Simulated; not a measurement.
# Mn2P8, r2SCAN +U: a self-consistent calculation at fixed positions

Program: an electronic-structure code (development build), plane waves with its own PAW datasets. The cell is a slab in vacuum. It was generated, and needn't be a real material.

## Input

Lengths are in Å, energies in eV and positions fractional. Keys for the starting density, mixing and convergence are left out.

```yaml
crystal:
  lattice:
    - [5.929437, 0.0, 0.0]
    - [-1.475636, 9.348631, 0.0]
    - [0.0, 0.0, 18.08488502]
  atoms:
    - { symbol: Mn, position: [0.639151, 0.041483, 0.48780106], spin: 4.5 }
    - { symbol: Mn, position: [0.187999, 0.51933, 0.51866197], spin: 4.5 }
    - { symbol: P, position: [0.201668, 0.283542, 0.48533519] }
    - { symbol: P, position: [0.597835, 0.243422, 0.52331319] }
    - { symbol: P, position: [0.067708, 0.752973, 0.52628271] }
    - { symbol: P, position: [0.760164, 0.794954, 0.47934964] }
    - { symbol: P, position: [0.020178, 0.088319, 0.52999425] }
    - { symbol: P, position: [0.793745, 0.480195, 0.47000575] }
    - { symbol: P, position: [0.295538, 0.963832, 0.48838029] }
    - { symbol: P, position: [0.568554, 0.578031, 0.52495493] }
kpoints:
  mp_grid: { grid: [3, 2, 1], shift: [0.0, 0.0, 0.0] }
magnetization:
  spin_polarized: true
scf:
  occupations: { method: fermi_dirac }
hamiltonian:
  pseudopotentials: { kind: paw }
  xc: r2scan
  hubbard:
    projectors: all-electron-ortho-atomic
    sites: [{ species: Mn, l: d, u_eff: 6.92 }]
efield:
  axis: 3
  dipole_correction: true
basis:
  ecutwfc: 500
```

## Result

- Free energy: -13872.3076 eV per cell, -1387.2308 eV per atom (its zero depends on the PAW datasets)
- Energy extrapolated to zero smearing: -13872.2589 eV per cell
- Valence electrons: 70
- k-points at the start of the run: 4
- Spin: collinear
- Total spin moment of the cell: about -0.2 μB

Electrons near each atom are the smooth valence density's integral over a sphere (radii in Å: Mn 1.40, P 1.39). The spheres may overlap, only waves up to 11 Å⁻¹ are summed, and the values aren't ionic charges. The spin moments are the program's own, from other spheres that don't overlap.

| Atom | Electrons | Spin moment, μB |
|---|---|---|
| Mn 1 | 14.80 | 3.65 |
| Mn 2 | 14.29 | -4.08 |
| P 3 | 4.57 | 0.08 |
| P 4 | 4.56 | -0.14 |
| P 5 | 4.65 | 0.07 |
| P 6 | 4.59 | -0.04 |
| P 7 | 4.66 | -0.11 |
| P 8 | 4.66 | 0.14 |
| P 9 | 4.81 | -0.10 |
| P 10 | 4.92 | 0.11 |

Long-wave Fourier components of the smooth valence density, as its integral over the cell times exp(-iG·r), in electrons:

| h k l | d, Å | Re | Im |
|---|---|---|---|
| 0 0 1 | 18.085 | -67.8 | 1.43 |
| 0 1 0 | 9.349 | 0.00 | -1.91 |
| 0 0 2 | 9.042 | 61.9 | -2.63 |
| 0 1 1 | 8.305 | -0.40 | -0.15 |
| 0 1 -1 | 8.305 | 0.23 | 3.94 |
| 0 1 2 | 6.500 | 0.95 | 2.20 |
| 0 1 -2 | 6.500 | -0.31 | -5.88 |
| 0 0 3 | 6.028 | -53.4 | 3.42 |
| 1 0 0 | 5.857 | -1.57 | -0.17 |
| 1 0 1 | 5.572 | 4.12 | 1.44 |
| 1 0 -1 | 5.572 | -0.81 | -0.96 |
| 1 -1 0 | 5.353 | -10.2 | 10.3 |
| 1 -1 1 | 5.133 | 9.52 | -10.0 |
| 1 -1 -1 | 5.133 | 10.9 | -10.7 |

This state isn't known to be the ground state.
